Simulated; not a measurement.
# K4Se2, r2SCAN: a self-consistent calculation at fixed positions

Program: an electronic-structure code (development build), plane waves with its own PAW datasets. The cell is a known structure type with other elements put in, at an estimated volume, with no exact symmetry. It was generated, and needn't be a real material.

## Input

Lengths are in Å, energies in eV and positions fractional. Keys for the starting density, mixing and convergence are left out.

```yaml
crystal:
  lattice:
    - [2.69461845, 4.70458872, -0.12266628]
    - [-3.08362553, 4.92918222, -0.05827676]
    - [-0.10574745, -0.1715683, 9.46053588]
  atoms:
    - { symbol: K, position: [0.995228, 0.997495, 0.986575] }
    - { symbol: K, position: [0.998272, 0.002619, 0.489103] }
    - { symbol: K, position: [0.67995, 0.662229, 0.247939] }
    - { symbol: K, position: [0.324992, 0.323363, 0.744441] }
    - { symbol: Se, position: [0.313451, 0.341919, 0.2438] }
    - { symbol: Se, position: [0.676772, 0.655884, 0.74988] }
kpoints:
  mp_grid: { grid: [4, 4, 2], shift: [0.0, 0.5, 0.5] }
magnetization:
  spin_polarized: false
scf:
  occupations: { method: fermi_dirac }
  lower_state_search: "off"
hamiltonian:
  pseudopotentials: { kind: paw }
  xc: r2scan
basis:
  ecutwfc: 500
```

## Result

- Free energy: -17132.7428 eV per cell, -2855.4571 eV per atom (its zero depends on the PAW datasets)
- Energy extrapolated to zero smearing: -17132.7428 eV per cell
- Valence electrons: 68
- k-points at the start of the run: 16
- Spin: not polarised

Electrons near each atom are the smooth valence density's integral over a sphere (radii in Å: K 1.40, Se 1.40). The spheres may overlap, only waves up to 11 Å⁻¹ are summed, and the values aren't ionic charges.

| Atom | Electrons |
|---|---|
| K 1 | 7.77 |
| K 2 | 7.77 |
| K 3 | 7.84 |
| K 4 | 7.83 |
| Se 5 | 14.92 |
| Se 6 | 14.92 |

Long-wave Fourier components of the smooth valence density, as the integral over the cell of the density times exp(-iG·r), in electrons:

| h k l | d, Å | Re | Im |
|---|---|---|---|
| 0 0 1 | 9.454 | 0.41 | 0.13 |
| 0 1 0 | 5.126 | -8.57 | -0.42 |
| 1 1 0 | 4.803 | -8.94 | -0.51 |
| 1 0 0 | 4.777 | -4.03 | 0.01 |
| 0 0 2 | 4.727 | -27.8 | 0.31 |
| 0 1 1 | 4.509 | -11.4 | 0.50 |
| 0 1 -1 | 4.503 | 10.9 | -0.43 |
| 1 1 -1 | 4.350 | -12.3 | -0.12 |
| 1 0 -1 | 4.333 | 12.6 | 0.74 |
| 1 1 1 | 4.218 | 11.7 | 1.14 |
| 1 0 1 | 4.197 | -12.6 | -0.90 |
| 0 1 2 | 3.477 | 28.8 | 2.79 |
| 0 1 -2 | 3.472 | 30.8 | -2.20 |
| 1 1 -2 | 3.435 | 29.2 | -1.62 |

This state isn't known to be the ground state.
